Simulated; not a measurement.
# Cl2H2I2, r2SCAN: a self-consistent calculation at fixed positions

Program: an electronic-structure code (development build), plane waves with its own PAW datasets. The cell is a known structure type with other elements put in, then strained and with its atoms displaced. It was generated, and needn't be a real material.

## Input

Lengths are in Å, energies in eV and positions fractional. Keys for the starting density, mixing and convergence are left out.

```yaml
crystal:
  lattice:
    - [4.048666, 0.008343, -0.008248]
    - [0.008343, 4.05469, 0.003199]
    - [-0.018115, 0.007026, 8.891799]
  atoms:
    - { symbol: Cl, position: [0.031042, 0.460866, 0.164746] }
    - { symbol: Cl, position: [0.60395, 0.091952, 0.857926] }
    - { symbol: H, position: [0.956937, 0.984587, 0.986379] }
    - { symbol: H, position: [0.528747, 0.513755, 0.014557] }
    - { symbol: I, position: [0.062131, 0.55006, 0.660928] }
    - { symbol: I, position: [0.491947, 0.942395, 0.335211] }
kpoints:
  mp_grid: { grid: [5, 5, 2], shift: [0.0, 0.5, 0.5] }
magnetization:
  spin_polarized: false
scf:
  occupations: { method: cold, width: 0.0216 }
  lower_state_search: "off"
hamiltonian:
  pseudopotentials: { kind: paw }
  xc: r2scan
basis:
  ecutwfc: 500
```

## Result

- Free energy: -17250.4785 eV per cell, -2875.0797 eV per atom (its zero depends on the PAW datasets)
- Energy extrapolated to zero smearing: -17250.4782 eV per cell
- Valence electrons: 50
- k-points at the start of the run: 25
- Spin: not polarised

Electrons near each atom are the smooth valence density's integral over a sphere (radii in Å: Cl 1.28, H 0.66, I 1.40). The spheres may overlap, only waves up to 11 Å⁻¹ are summed, and the values aren't ionic charges.

| Atom | Electrons |
|---|---|
| Cl 1 | 6.01 |
| Cl 2 | 5.99 |
| H 3 | 0.39 |
| H 4 | 0.36 |
| I 5 | 14.91 |
| I 6 | 14.87 |

Long-wave Fourier components of the smooth valence density, as its integral over the cell times exp(-iG·r), in electrons:

| h k l | d, Å | Re | Im |
|---|---|---|---|
| 0 0 1 | 8.892 | -7.38 | -0.74 |
| 0 0 2 | 4.446 | -14.0 | 0.12 |
| 0 1 0 | 4.055 | -0.92 | 4.60 |
| 1 0 0 | 4.049 | 0.04 | -3.09 |
| 0 1 1 | 3.691 | 1.82 | -18.3 |
| 1 0 -1 | 3.690 | -0.30 | -8.83 |
| 0 1 -1 | 3.687 | -0.97 | 6.32 |
| 1 0 1 | 3.679 | 0.69 | 17.1 |
| 1 0 -2 | 2.999 | 5.29 | 24.7 |
| 0 1 2 | 2.998 | 1.38 | 20.4 |
| 0 1 -2 | 2.994 | -0.10 | -25.0 |
| 1 0 2 | 2.987 | -5.91 | -20.5 |
| 0 0 3 | 2.964 | 14.4 | 2.10 |
| 1 1 0 | 2.871 | -19.6 | 5.31 |

This state isn't known to be the ground state.
